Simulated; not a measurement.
# Se2Nd2, PBE +U: a self-consistent calculation at fixed positions

Program: an electronic-structure code (development build), plane waves with its own PAW datasets. The cell matches entry 1539309 of the Crystallography Open Database, at 1.026 times its volume per atom.

## Input

Lengths are in Å, energies in eV and positions fractional. Keys for the starting density, mixing and convergence are left out.

```yaml
crystal:
  lattice:
    - [0.0, 2.98086244, 2.98086244]
    - [5.96172488, 0.0, 5.96172488]
    - [2.98086244, 2.98086244, 0.0]
  atoms:
    - { symbol: Se, position: [0.5, 0.25, 0.5] }
    - { symbol: Se, position: [0.5, 0.75, 0.5] }
    - { symbol: Nd, position: [0.0, 0.0, 0.0], spin: 3.0 }
    - { symbol: Nd, position: [0.0, 0.5, 0.0], spin: -3.0 }
kpoints:
  mp_grid: { grid: [5, 3, 5], shift: [0.5, 0.0, 0.5] }
magnetization:
  spin_polarized: true
scf:
  occupations: { method: fermi_dirac }
hamiltonian:
  pseudopotentials: { kind: paw }
  xc: pbe
  hubbard:
    projectors: all-electron-ortho-atomic
    sites: [{ species: Nd, l: f, u_eff: 6.1 }]
basis:
  ecutwfc: 420
```

## Result

- Free energy: -25606.1307 eV per cell, -6401.5327 eV per atom (its zero depends on the PAW datasets)
- Energy extrapolated to zero smearing: -25606.0923 eV per cell
- Valence electrons: 60
- k-points at the start of the run: 38 (the crystal's symmetry wasn't imposed)
- Spin: collinear
- Total spin moment of the cell: about 0.0 μB

Electrons near each atom are the smooth valence density's integral over a sphere (radii in Å: Se 1.40, Nd 1.40). The spheres may overlap, only waves up to 11 Å⁻¹ are summed, and the values aren't ionic charges. The spin moments are the program's own, from other spheres that don't overlap.

| Atom | Electrons | Spin moment, μB |
|---|---|---|
| Se 1 | 15.23 | 0.00 |
| Se 2 | 15.23 | 0.00 |
| Nd 3 | 11.47 | 3.08 |
| Nd 4 | 11.47 | -3.08 |

Long-wave Fourier components of the smooth valence density, as its integral over the cell times exp(-iG·r), in electrons:

| h k l | d, Å | Re | Im |
|---|---|---|---|
| 0 0 1 | 3.442 | -8.53 | 0.00 |
| 0 2 0 | 3.442 | -8.53 | 0.00 |
| 1 0 0 | 3.442 | -8.53 | 0.00 |
| 1 2 1 | 3.442 | -8.52 | 0.00 |
| 0 2 1 | 2.981 | 34.6 | 0.00 |
| 1 0 1 | 2.981 | 34.6 | 0.00 |
| 1 2 0 | 2.981 | 34.6 | 0.00 |
| 0 2 -1 | 2.108 | 23.5 | 0.00 |
| 1 0 -1 | 2.108 | 23.5 | 0.00 |
| 1 2 2 | 2.108 | 23.5 | 0.00 |
| 1 -2 0 | 2.108 | 23.5 | 0.00 |
| 1 4 1 | 2.108 | 23.5 | 0.00 |
| 2 2 1 | 2.108 | 23.5 | 0.00 |
| 0 2 2 | 1.798 | -9.20 | 0.00 |

This state isn't known to be the ground state. An open f shell has many self-consistent states, and a run often ends in a higher one.
